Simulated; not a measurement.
# NiCr2S4, r2SCAN: a self-consistent calculation at fixed positions

Program: an electronic-structure code (development build), plane waves with its own PAW datasets. The cell is strained, with displaced atoms. It was generated, and needn't be a real material.

## Input

Lengths are in Å, energies in eV and positions fractional. Keys for the starting density, mixing and convergence are left out.

```yaml
crystal:
  lattice:
    - [-0.040818, 3.536301, 0.00968]
    - [6.093084, -0.070895, -0.074347]
    - [-2.892547, 1.786618, -5.599471]
  atoms:
    - { symbol: Ni, position: [0.501223, 0.492799, 0.998221] }
    - { symbol: Cr, position: [0.239411, 0.769058, 0.513675] }
    - { symbol: Cr, position: [0.757701, 0.230199, 0.483513] }
    - { symbol: S, position: [0.869413, 0.475873, 0.265873] }
    - { symbol: S, position: [0.127821, 0.524951, 0.744742] }
    - { symbol: S, position: [0.394118, 0.940721, 0.236893] }
    - { symbol: S, position: [0.627091, 0.053634, 0.753148] }
kpoints:
  mp_grid: { grid: [5, 4, 3], shift: [0.0, 0.0, 0.0] }
magnetization:
  spin_polarized: true
scf:
  occupations: { method: tetrahedron }
hamiltonian:
  pseudopotentials: { kind: paw }
  xc: r2scan
basis:
  ecutwfc: 500
```

## Result

- Free energy: -16239.8314 eV per cell, -2319.9759 eV per atom (its zero depends on the PAW datasets)
- Valence electrons: 70
- k-points at the start of the run: 31
- Spin: collinear
- Total spin moment of the cell: about 4.0 μB

Electrons near each atom are the smooth valence density's integral over a sphere (radii in Å: Ni 1.38, Cr 1.40, S 1.32). The spheres may overlap, only waves up to 11 Å⁻¹ are summed, and the values aren't ionic charges. The spin moments are the program's own, from other spheres that don't overlap.

| Atom | Electrons | Spin moment, μB |
|---|---|---|
| Ni 1 | 17.39 | -1.38 |
| Cr 2 | 13.19 | 2.76 |
| Cr 3 | 13.19 | 2.75 |
| S 4 | 5.44 | -0.15 |
| S 5 | 5.42 | -0.16 |
| S 6 | 5.38 | -0.17 |
| S 7 | 5.41 | -0.16 |

Long-wave Fourier components of the smooth valence density, as the integral over the cell of the density times exp(-iG·r), in electrons:

| h k l | d, Å | Re | Im |
|---|---|---|---|
| 0 0 1 | 5.639 | -8.02 | 0.01 |
| 0 1 0 | 5.455 | -13.7 | -0.55 |
| 0 1 -1 | 5.263 | -17.5 | -0.44 |
| 1 0 0 | 3.379 | -13.4 | 0.47 |
| 1 0 1 | 3.369 | -13.6 | 0.00 |
| 0 1 1 | 3.262 | -16.4 | -0.70 |
| 0 1 -2 | 3.139 | -15.0 | 0.30 |
| 1 -1 1 | 3.088 | 27.2 | -0.09 |
| 0 2 -1 | 3.043 | 26.8 | 0.93 |
| 1 1 0 | 3.027 | 26.7 | 0.82 |
| 0 0 2 | 2.819 | 21.4 | 0.64 |
| 1 -1 0 | 2.739 | -11.9 | -0.50 |
| 0 2 0 | 2.728 | 3.40 | 1.19 |
| 1 1 1 | 2.686 | -11.4 | 0.43 |

This state isn't known to be the ground state.
